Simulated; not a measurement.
# DyNi2Si2, r2SCAN: a self-consistent calculation at fixed positions

Program: an electronic-structure code (development build), plane waves with its own PAW datasets. The cell is a known structure type with other elements put in, at an estimated volume. It was generated, and needn't be a real material.

## Input

Lengths are in Å, energies in eV and positions fractional. Keys for the starting density, mixing and convergence are left out.

```yaml
crystal:
  lattice:
    - [0.0, 4.053776, 0.0]
    - [4.053776, 0.0, 0.0]
    - [2.026888, 2.026888, -4.612139]
  atoms:
    - { symbol: Dy, position: [0.0, 0.0, 0.0] }
    - { symbol: Ni, position: [0.75, 0.25, 0.5] }
    - { symbol: Ni, position: [0.25, 0.75, 0.5] }
    - { symbol: Si, position: [0.354, 0.354, 0.292] }
    - { symbol: Si, position: [0.646, 0.646, 0.708] }
kpoints:
  mp_grid: { grid: [5, 5, 4], shift: [0.0, 0.0, 0.0] }
magnetization:
  spin_polarized: false
scf:
  occupations: { method: tetrahedron }
hamiltonian:
  pseudopotentials: { kind: paw }
  xc: r2scan
basis:
  ecutwfc: 500
```

## Result

- Free energy: -23585.8178 eV per cell, -4717.1636 eV per atom (its zero depends on the PAW datasets)
- Valence electrons: 64
- k-points at the start of the run: 51 (the crystal's symmetry wasn't imposed)
- Spin: not polarised

Electrons near each atom are the smooth valence density's integral over a sphere (radii in Å: Dy 1.40, Ni 1.38, Si 1.40). The spheres may overlap, only waves up to 11 Å⁻¹ are summed, and the values aren't ionic charges.

| Atom | Electrons |
|---|---|
| Dy 1 | 17.82 |
| Ni 2 | 18.17 |
| Ni 3 | 18.17 |
| Si 4 | 3.79 |
| Si 5 | 3.79 |

Long-wave Fourier components of the smooth valence density, as its integral over the cell times exp(-iG·r), in electrons:

| h k l | d, Å | Re | Im |
|---|---|---|---|
| 0 0 1 | 4.612 | -17.0 | 0.00 |
| 0 1 0 | 3.711 | 12.3 | 0.00 |
| 1 0 0 | 3.711 | 12.3 | 0.00 |
| 0 1 1 | 3.711 | 12.3 | 0.00 |
| 1 0 1 | 3.711 | 12.3 | 0.00 |
| 1 1 1 | 2.866 | -12.7 | 0.00 |
| 1 -1 0 | 2.866 | -12.7 | 0.00 |
| 0 1 2 | 2.450 | 11.6 | 0.00 |
| 0 1 -1 | 2.450 | 11.6 | 0.00 |
| 1 0 2 | 2.450 | 11.6 | 0.00 |
| 1 0 -1 | 2.450 | 11.6 | 0.00 |
| 1 1 0 | 2.435 | 34.6 | 0.00 |
| 1 1 2 | 2.435 | 34.6 | 0.00 |
| 1 -1 1 | 2.435 | 34.6 | 0.00 |

This state isn't known to be the ground state.
